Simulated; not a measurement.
# FeSiCo2, PBE: a self-consistent calculation at fixed positions

Program: an electronic-structure code (development build), plane waves with its own PAW datasets. The cell is a known structure type with other elements put in, at an estimated volume. It was generated, and needn't be a real material.

## Input

Lengths are in Å, energies in eV and positions fractional. Keys for the starting density, mixing and convergence are left out.

```yaml
crystal:
  lattice:
    - [0.0, 2.722367, 2.722367]
    - [2.722367, 0.0, 2.722367]
    - [2.722367, 2.722367, 0.0]
  atoms:
    - { symbol: Fe, position: [0.0, 0.0, 0.0] }
    - { symbol: Si, position: [0.5, 0.5, 0.5] }
    - { symbol: Co, position: [0.25, 0.25, 0.25] }
    - { symbol: Co, position: [0.75, 0.75, 0.75] }
kpoints:
  mp_grid: { grid: [6, 6, 6], shift: [0.0, 0.0, 0.0] }
magnetization:
  spin_polarized: false
scf:
  occupations: { method: fermi_dirac, width: 0.0302 }
  lower_state_search: "off"
hamiltonian:
  pseudopotentials: { kind: paw }
  xc: pbe
basis:
  ecutwfc: 420
```

## Result

- Free energy: -15368.6701 eV per cell, -3842.1675 eV per atom (its zero depends on the PAW datasets)
- Energy extrapolated to zero smearing: -15368.6478 eV per cell
- Valence electrons: 54
- k-points at the start of the run: 16
- Spin: not polarised

Electrons near each atom are the smooth valence density's integral over a sphere (radii in Å: Fe 1.40, Si 1.40, Co 1.39). The spheres may overlap, only waves up to 11 Å⁻¹ are summed, and the values aren't ionic charges.

| Atom | Electrons |
|---|---|
| Fe 1 | 16.39 |
| Si 2 | 4.11 |
| Co 3 | 17.52 |
| Co 4 | 17.52 |

Long-wave Fourier components of the smooth valence density, as its integral over the cell times exp(-iG·r), in electrons:

| h k l | d, Å | Re | Im |
|---|---|---|---|
| 0 0 1 | 3.143 | 10.6 | 0.00 |
| 0 1 0 | 3.143 | 10.6 | 0.00 |
| 1 0 0 | 3.143 | 10.6 | 0.00 |
| 1 1 1 | 3.143 | 10.6 | 0.00 |
| 0 1 1 | 2.722 | -12.4 | 0.00 |
| 1 0 1 | 2.722 | -12.4 | 0.00 |
| 1 1 0 | 2.722 | -12.4 | 0.00 |
| 0 1 -1 | 1.925 | 26.5 | 0.00 |
| 1 0 -1 | 1.925 | 26.5 | 0.00 |
| 1 1 2 | 1.925 | 26.5 | 0.00 |
| 1 2 1 | 1.925 | 26.5 | 0.00 |
| 1 -1 0 | 1.925 | 26.5 | 0.00 |
| 2 1 1 | 1.925 | 26.5 | 0.00 |
| 0 1 2 | 1.642 | 6.89 | 0.00 |

This state isn't known to be the ground state.
